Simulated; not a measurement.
# Sm2Au6, PBE: a self-consistent calculation at fixed positions

Program: an electronic-structure code (development build), plane waves with its own PAW datasets. The cell matches entry 1510513 of the Crystallography Open Database, at 1.008 times its volume per atom.

## Input

Lengths are in Å, energies in eV and positions fractional. Keys for the starting density, mixing and convergence are left out.

```yaml
crystal:
  lattice:
    - [6.41373879, 0.0, 0.0]
    - [0.0, 4.97899435, 0.0]
    - [0.0, 0.0, 5.08126125]
  atoms:
    - { symbol: Sm, position: [0.0, 0.0, 0.655] }
    - { symbol: Sm, position: [0.5, 0.5, 0.345] }
    - { symbol: Au, position: [0.0, 0.5, 0.345] }
    - { symbol: Au, position: [0.5, 0.0, 0.655] }
    - { symbol: Au, position: [0.25, 0.0, 0.155] }
    - { symbol: Au, position: [0.75, 0.0, 0.155] }
    - { symbol: Au, position: [0.75, 0.5, 0.845] }
    - { symbol: Au, position: [0.25, 0.5, 0.845] }
kpoints:
  mp_grid: { grid: [3, 4, 4], shift: [0.0, 0.0, 0.5] }
magnetization:
  spin_polarized: true
scf:
  occupations: { method: fermi_dirac }
hamiltonian:
  pseudopotentials: { kind: paw }
  xc: pbe
basis:
  ecutwfc: 420
```

## Result

- Free energy: -95389.5324 eV per cell, -11923.6915 eV per atom (its zero depends on the PAW datasets)
- Energy extrapolated to zero smearing: -95389.2709 eV per cell
- Valence electrons: 146
- k-points at the start of the run: 24 (the crystal's symmetry wasn't imposed)
- Spin: collinear
- Total spin moment of the cell: about 0.0 μB

Electrons near each atom are the smooth valence density's integral over a sphere (radii in Å: Sm 1.40, Au 1.40). The spheres may overlap, only waves up to 11 Å⁻¹ are summed, and the values aren't ionic charges. The spin moments are the program's own, from other spheres that don't overlap.

| Atom | Electrons | Spin moment, μB |
|---|---|---|
| Sm 1 | 13.82 | 5.43 |
| Sm 2 | 13.82 | -5.43 |
| Au 3 | 17.85 | 0.01 |
| Au 4 | 17.85 | -0.01 |
| Au 5 | 17.87 | 0.00 |
| Au 6 | 17.87 | 0.00 |
| Au 7 | 17.87 | 0.00 |
| Au 8 | 17.87 | 0.00 |

Long-wave Fourier components of the smooth valence density, as its integral over the cell times exp(-iG·r), in electrons:

| h k l | d, Å | Re | Im |
|---|---|---|---|
| 0 0 1 | 5.081 | 3.79 | 0.00 |
| 1 0 1 | 3.983 | 0.00 | -5.57 |
| 1 0 -1 | 3.983 | 0.00 | 5.57 |
| 1 1 0 | 3.933 | -6.70 | 0.00 |
| 1 -1 0 | 3.933 | -6.70 | 0.00 |
| 0 1 1 | 3.556 | 0.00 | -5.53 |
| 0 1 -1 | 3.556 | 0.00 | 5.53 |
| 2 0 0 | 3.207 | -6.20 | 0.00 |
| 1 1 1 | 3.110 | 3.51 | 0.00 |
| 1 1 -1 | 3.110 | 3.51 | 0.00 |
| 1 -1 1 | 3.110 | 3.51 | 0.00 |
| 1 -1 -1 | 3.110 | 3.51 | 0.00 |
| 2 0 1 | 2.712 | -44.7 | 0.00 |
| 2 0 -1 | 2.712 | -44.7 | 0.00 |

This state isn't known to be the ground state. An open f shell has many self-consistent states, and a run often ends in a higher one.
